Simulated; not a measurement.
# Mg2Na2As2, a composed functional: a self-consistent calculation at fixed positions

Program: an electronic-structure code (development build), plane waves with its own PAW datasets. The cell is disordered. It was generated, and needn't be a real material.

## Input

Lengths are in Å, energies in eV and positions fractional. Keys for the starting density, mixing and convergence are left out.

```yaml
crystal:
  lattice:
    - [5.227283, 0.138488, -0.727436]
    - [0.932157, 5.400317, -0.982237]
    - [-0.150863, -0.529789, 5.612178]
  atoms:
    - { symbol: Mg, position: [0.920833, 0.002502, 0.257184] }
    - { symbol: Mg, position: [0.405829, 0.191364, 0.4261] }
    - { symbol: Na, position: [0.833929, 0.306524, 0.864479] }
    - { symbol: Na, position: [0.04726, 0.695821, 0.648097] }
    - { symbol: As, position: [0.32644, 0.580305, 0.176002] }
    - { symbol: As, position: [0.551298, 0.836823, 0.871128] }
kpoints:
  mp_grid: { grid: [4, 4, 4], shift: [0.5, 0.0, 0.5] }
magnetization:
  spin_polarized: false
scf:
  occupations: { method: cold, width: 0.0333 }
  lower_state_search: "off"
hamiltonian:
  pseudopotentials: { kind: paw }
  xc: { exchange: slater, correlation: pbe }
basis:
  ecutwfc: 420
```

## Result

- Free energy: -16161.3435 eV per cell, -2693.5573 eV per atom (its zero depends on the PAW datasets)
- Energy extrapolated to zero smearing: -16161.3436 eV per cell
- Valence electrons: 68
- k-points at the start of the run: 32
- Spin: not polarised

Electrons near each atom are the smooth valence density's integral over a sphere (radii in Å: Mg 1.40, Na 1.40, As 1.40). The spheres may overlap, only waves up to 11 Å⁻¹ are summed, and the values aren't ionic charges.

| Atom | Electrons |
|---|---|
| Mg 1 | 8.87 |
| Mg 2 | 8.76 |
| Na 3 | 8.29 |
| Na 4 | 8.33 |
| As 5 | 13.72 |
| As 6 | 13.74 |

Long-wave Fourier components of the smooth valence density, as the integral over the cell of the density times exp(-iG·r), in electrons:

| h k l | d, Å | Re | Im |
|---|---|---|---|
| 0 0 1 | 5.392 | 7.29 | -2.40 |
| 0 1 0 | 5.272 | 1.65 | 9.33 |
| 1 0 0 | 5.122 | -6.33 | -3.55 |
| 0 1 -1 | 4.337 | 2.59 | 6.94 |
| 1 1 0 | 4.056 | 5.67 | 8.76 |
| 1 0 -1 | 3.946 | 6.90 | 5.91 |
| 1 1 -1 | 3.788 | -8.32 | 1.40 |
| 1 0 1 | 3.518 | -18.4 | 8.10 |
| 1 -1 0 | 3.382 | -5.53 | 13.2 |
| 0 1 1 | 3.379 | -8.87 | 6.86 |
| 1 -1 1 | 2.976 | 0.42 | 4.70 |
| 1 1 1 | 2.878 | 19.0 | -25.9 |
| 1 -1 -1 | 2.766 | -10.4 | 35.7 |
| 0 0 2 | 2.696 | -11.3 | 8.14 |

This state isn't known to be the ground state.
